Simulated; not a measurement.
# Tb2Pt, PBE: a self-consistent calculation at fixed positions

Program: an electronic-structure code (development build), plane waves with its own PAW datasets. The cell is a known structure type with other elements put in, at an estimated volume. It was generated, and needn't be a real material.

## Input

Lengths are in Å, energies in eV and positions fractional. Keys for the starting density, mixing and convergence are left out.

```yaml
crystal:
  lattice:
    - [5.19508624, 0.0, 0.0]
    - [-2.59754312, 4.49908082, 0.0]
    - [0.0, 0.0, 3.28403649]
  atoms:
    - { symbol: Tb, position: [0.3333, 0.6667, 0.5], spin: 6.0 }
    - { symbol: Tb, position: [0.6666, 0.3333, 0.5], spin: 6.0 }
    - { symbol: Pt, position: [0.0, 0.0, 0.0] }
kpoints:
  mp_grid: { grid: [4, 4, 6], shift: [0.0, 0.0, 0.5] }
magnetization:
  spin_polarized: true
scf:
  occupations: { method: fermi_dirac }
hamiltonian:
  pseudopotentials: { kind: paw }
  xc: pbe
basis:
  ecutwfc: 420
```

## Result

- Free energy: -32411.2316 eV per cell, -10803.7439 eV per atom (its zero depends on the PAW datasets)
- Energy extrapolated to zero smearing: -32411.0329 eV per cell
- Valence electrons: 56
- k-points at the start of the run: 21
- Spin: collinear
- Total spin moment of the cell: about 11.8 μB

Electrons near each atom are the smooth valence density's integral over a sphere (radii in Å: Tb 1.40, Pt 1.40). The spheres may overlap, only waves up to 11 Å⁻¹ are summed, and the values aren't ionic charges. The spin moments are the program's own, from other spheres that don't overlap.

| Atom | Electrons | Spin moment, μB |
|---|---|---|
| Tb 1 | 16.84 | 5.77 |
| Tb 2 | 16.84 | 5.77 |
| Pt 3 | 16.66 | 0.00 |

Long-wave Fourier components of the smooth valence density, as the integral over the cell of the density times exp(-iG·r), in electrons:

| h k l | d, Å | Re | Im |
|---|---|---|---|
| 0 1 0 | 4.499 | -0.38 | 0.00 |
| 1 0 0 | 4.499 | -0.39 | 0.00 |
| 1 -1 0 | 4.499 | -0.39 | 0.00 |
| 0 0 1 | 3.284 | -12.7 | 0.00 |
| 0 1 1 | 2.653 | 19.9 | 0.00 |
| 0 1 -1 | 2.653 | 19.9 | 0.00 |
| 1 0 1 | 2.653 | 19.9 | 0.00 |
| 1 0 -1 | 2.653 | 19.9 | 0.00 |
| 1 -1 1 | 2.653 | 19.9 | 0.00 |
| 1 -1 -1 | 2.653 | 19.9 | 0.00 |
| 1 1 0 | 2.598 | 29.6 | 0.01 |
| 1 -2 0 | 2.598 | 29.6 | 0.01 |
| 2 -1 0 | 2.598 | 29.6 | 0.00 |
| 0 2 0 | 2.249 | -1.24 | 0.00 |

This state isn't known to be the ground state. An open f shell has many self-consistent states, and a run often ends in a higher one.
